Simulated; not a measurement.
# FeO, PBE: a self-consistent calculation at fixed positions

Program: an electronic-structure code (development build), plane waves with its own PAW datasets. The cell is a known structure type with other elements put in, at an estimated volume. It was generated, and needn't be a real material.

## Input

Lengths are in Å, energies in eV and positions fractional. Keys for the starting density, mixing and convergence are left out.

```yaml
crystal:
  lattice:
    - [0.0, 2.16310587, 2.16310587]
    - [2.16310587, 0.0, 2.16310587]
    - [2.16310587, 2.16310587, 0.0]
  atoms:
    - { symbol: Fe, position: [0.0, 0.0, 0.0], spin: 4.0 }
    - { symbol: O, position: [0.5, 0.5, 0.5] }
kpoints:
  mp_grid: { grid: [7, 7, 7], shift: [0.0, 0.0, 0.0] }
magnetization:
  spin_polarized: true
scf:
  occupations: { method: fermi_dirac }
hamiltonian:
  pseudopotentials: { kind: paw }
  xc: pbe
basis:
  ecutwfc: 420
```

## Result

- Free energy: -5047.1392 eV per cell, -2523.5696 eV per atom (its zero depends on the PAW datasets)
- Energy extrapolated to zero smearing: -5047.1167 eV per cell
- Valence electrons: 22
- k-points at the start of the run: 20
- Spin: collinear
- Total spin moment of the cell: about 4.0 μB

Electrons near each atom are the smooth valence density's integral over a sphere (radii in Å: Fe 1.40, O 0.95). The spheres may overlap, only waves up to 11 Å⁻¹ are summed, and the values aren't ionic charges. The spin moments are the program's own, from other spheres that don't overlap.

| Atom | Electrons | Spin moment, μB |
|---|---|---|
| Fe 1 | 15.43 | 3.45 |
| O 2 | 5.70 | 0.32 |

Long-wave Fourier components of the smooth valence density, as its integral over the cell times exp(-iG·r), in electrons:

| h k l | d, Å | Re | Im |
|---|---|---|---|
| 0 0 1 | 2.498 | 6.24 | 0.00 |
| 0 1 0 | 2.498 | 6.24 | 0.00 |
| 1 0 0 | 2.498 | 6.24 | 0.00 |
| 1 1 1 | 2.498 | 6.24 | 0.00 |
| 0 1 1 | 2.163 | 12.4 | 0.00 |
| 1 0 1 | 2.163 | 12.4 | 0.00 |
| 1 1 0 | 2.163 | 12.4 | 0.00 |
| 0 1 -1 | 1.530 | 8.05 | 0.00 |
| 1 0 -1 | 1.530 | 8.05 | 0.00 |
| 1 1 2 | 1.530 | 8.05 | 0.00 |
| 1 2 1 | 1.530 | 8.05 | 0.00 |
| 1 -1 0 | 1.530 | 8.05 | 0.00 |
| 2 1 1 | 1.530 | 8.05 | 0.00 |
| 0 1 2 | 1.304 | 3.52 | 0.00 |

This state isn't known to be the ground state.
